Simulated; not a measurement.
# N5P3, r2SCAN: a self-consistent calculation at fixed positions

Program: an electronic-structure code (development build), plane waves with its own PAW datasets. The cell is a crystal's, with a point defect. It was generated, and needn't be a real material.

## Input

Lengths are in Å, energies in eV and positions fractional. Keys for the starting density, mixing and convergence are left out.

```yaml
crystal:
  lattice:
    - [0.023741, 2.679554, -0.012038]
    - [-0.008866, -0.020272, 4.497376]
    - [6.595169, 1.408387, -2.267675]
  atoms:
    - { symbol: "N", position: [0.09883, 0.965953, 0.789558] }
    - { symbol: "N", position: [0.892608, 0.182463, 0.204372] }
    - { symbol: "N", position: [0.504389, 0.520883, 0.001318] }
    - { symbol: P, position: [0.682971, 0.777445, 0.637041] }
    - { symbol: P, position: [0.318365, 0.145676, 0.363957] }
    - { symbol: "N", position: [0.011019, 0.30993, 0.996788] }
    - { symbol: P, position: [0.778782, 0.948886, 0.454738] }
    - { symbol: "N", position: [0.225114, 0.489643, 0.544466] }
kpoints:
  mp_grid: { grid: [7, 4, 3], shift: [0.0, 0.0, 0.0] }
magnetization:
  spin_polarized: false
scf:
  occupations: { method: tetrahedron }
  lower_state_search: "off"
hamiltonian:
  pseudopotentials: { kind: paw }
  xc: r2scan
total_charge: 1
basis:
  ecutwfc: 500
```

## Result

- Free energy: -4194.9019 eV per cell, -524.3627 eV per atom (its zero depends on the PAW datasets)
- Valence electrons: 39
- k-points at the start of the run: 43
- Spin: not polarised

Electrons near each atom are the smooth valence density's integral over a sphere (radii in Å: N 1.02, P 1.39). The spheres may overlap, only waves up to 11 Å⁻¹ are summed, and the values aren't ionic charges.

| Atom | Electrons |
|---|---|
| N 1 | 5.00 |
| N 2 | 4.97 |
| N 3 | 4.52 |
| P 4 | 7.13 |
| P 5 | 7.50 |
| N 6 | 4.63 |
| P 7 | 6.60 |
| N 8 | 5.25 |

Long-wave Fourier components of the smooth valence density, as its integral over the cell times exp(-iG·r), in electrons:

| h k l | d, Å | Re | Im |
|---|---|---|---|
| 0 0 1 | 6.578 | -1.96 | 0.24 |
| 0 1 -1 | 4.260 | 3.50 | -4.06 |
| 0 1 0 | 4.250 | 1.27 | -4.58 |
| 0 0 2 | 3.289 | 5.00 | -0.86 |
| 0 1 -2 | 3.146 | -10.9 | -4.58 |
| 0 1 1 | 3.134 | -8.51 | -3.81 |
| 1 0 1 | 2.634 | 4.03 | 1.85 |
| 1 0 0 | 2.616 | 4.30 | -1.63 |
| 1 -1 1 | 2.311 | 4.01 | 1.80 |
| 1 0 2 | 2.304 | -2.02 | -1.59 |
| 1 1 0 | 2.293 | 3.90 | -1.51 |
| 0 1 -3 | 2.275 | -5.25 | 3.38 |
| 1 0 -1 | 2.268 | -2.15 | 1.33 |
| 0 1 2 | 2.267 | -7.74 | 2.49 |

This state isn't known to be the ground state.
